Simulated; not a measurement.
# O8Ta2Lu2, PBE: a self-consistent calculation at fixed positions

Program: an electronic-structure code (development build), plane waves with its own PAW datasets. The cell is disordered. It was generated, and needn't be a real material.

## Input

Lengths are in Å, energies in eV and positions fractional. Keys for the starting density, mixing and convergence are left out.

```yaml
crystal:
  lattice:
    - [4.961117, 0.354192, -0.477284]
    - [-0.122038, 4.971864, -0.003581]
    - [0.760846, 1.184309, 5.722976]
  atoms:
    - { symbol: O, position: [0.994295, 0.895844, 0.088494] }
    - { symbol: O, position: [0.452385, 0.696936, 0.316781] }
    - { symbol: O, position: [0.29953, 0.280703, 0.253098] }
    - { symbol: O, position: [0.691743, 0.302241, 0.11886] }
    - { symbol: O, position: [0.712638, 0.958079, 0.232637] }
    - { symbol: O, position: [0.972803, 0.262324, 0.256691] }
    - { symbol: O, position: [0.832786, 0.468321, 0.415551] }
    - { symbol: O, position: [0.617889, 0.661466, 0.550408] }
    - { symbol: Ta, position: [0.998344, 0.288069, 0.822318] }
    - { symbol: Ta, position: [0.355623, 0.655745, 0.958515] }
    - { symbol: Lu, position: [0.524795, 0.149576, 0.605435] }
    - { symbol: Lu, position: [0.055491, 0.834539, 0.507811] }
kpoints:
  mp_grid: { grid: [4, 4, 3], shift: [0.5, 0.5, 0.0] }
magnetization:
  spin_polarized: false
scf:
  occupations: { method: cold, width: 0.0124 }
  lower_state_search: "off"
hamiltonian:
  pseudopotentials: { kind: paw }
  xc: pbe
basis:
  ecutwfc: 420
```

## Result

- Free energy: -53846.2263 eV per cell, -4487.1855 eV per atom (its zero depends on the PAW datasets)
- Energy extrapolated to zero smearing: -53846.2262 eV per cell
- Valence electrons: 124
- k-points at the start of the run: 24
- Spin: not polarised

Electrons near each atom are the smooth valence density's integral over a sphere (radii in Å: O 0.95, Ta 1.40, Lu 1.40). The spheres may overlap, only waves up to 11 Å⁻¹ are summed, and the values aren't ionic charges.

| Atom | Electrons |
|---|---|
| O 1 | 5.57 |
| O 2 | 5.58 |
| O 3 | 5.56 |
| O 4 | 5.56 |
| O 5 | 5.48 |
| O 6 | 5.62 |
| O 7 | 5.60 |
| O 8 | 5.60 |
| Ta 9 | 11.09 |
| Ta 10 | 10.90 |
| Lu 11 | 23.04 |
| Lu 12 | 23.08 |

Long-wave Fourier components of the smooth valence density, as the integral over the cell of the density times exp(-iG·r), in electrons:

| h k l | d, Å | Re | Im |
|---|---|---|---|
| 0 0 1 | 5.773 | -27.9 | -2.23 |
| 1 0 0 | 4.987 | 2.22 | 0.97 |
| 0 1 0 | 4.872 | 11.9 | -2.64 |
| 0 1 1 | 4.143 | -7.65 | -3.45 |
| 1 0 1 | 3.853 | 5.51 | -10.4 |
| 1 0 -1 | 3.699 | -2.46 | 2.22 |
| 1 1 0 | 3.552 | 14.6 | 12.7 |
| 1 -1 0 | 3.421 | -8.25 | -11.8 |
| 0 1 -1 | 3.410 | -19.4 | -9.86 |
| 1 1 1 | 3.288 | 0.81 | -20.2 |
| 1 -1 -1 | 3.095 | -4.74 | 41.7 |
| 0 0 2 | 2.886 | 14.4 | -14.0 |
| 1 1 -1 | 2.817 | 9.66 | -8.79 |
| 1 -1 1 | 2.812 | 10.3 | 20.3 |

This state isn't known to be the ground state.
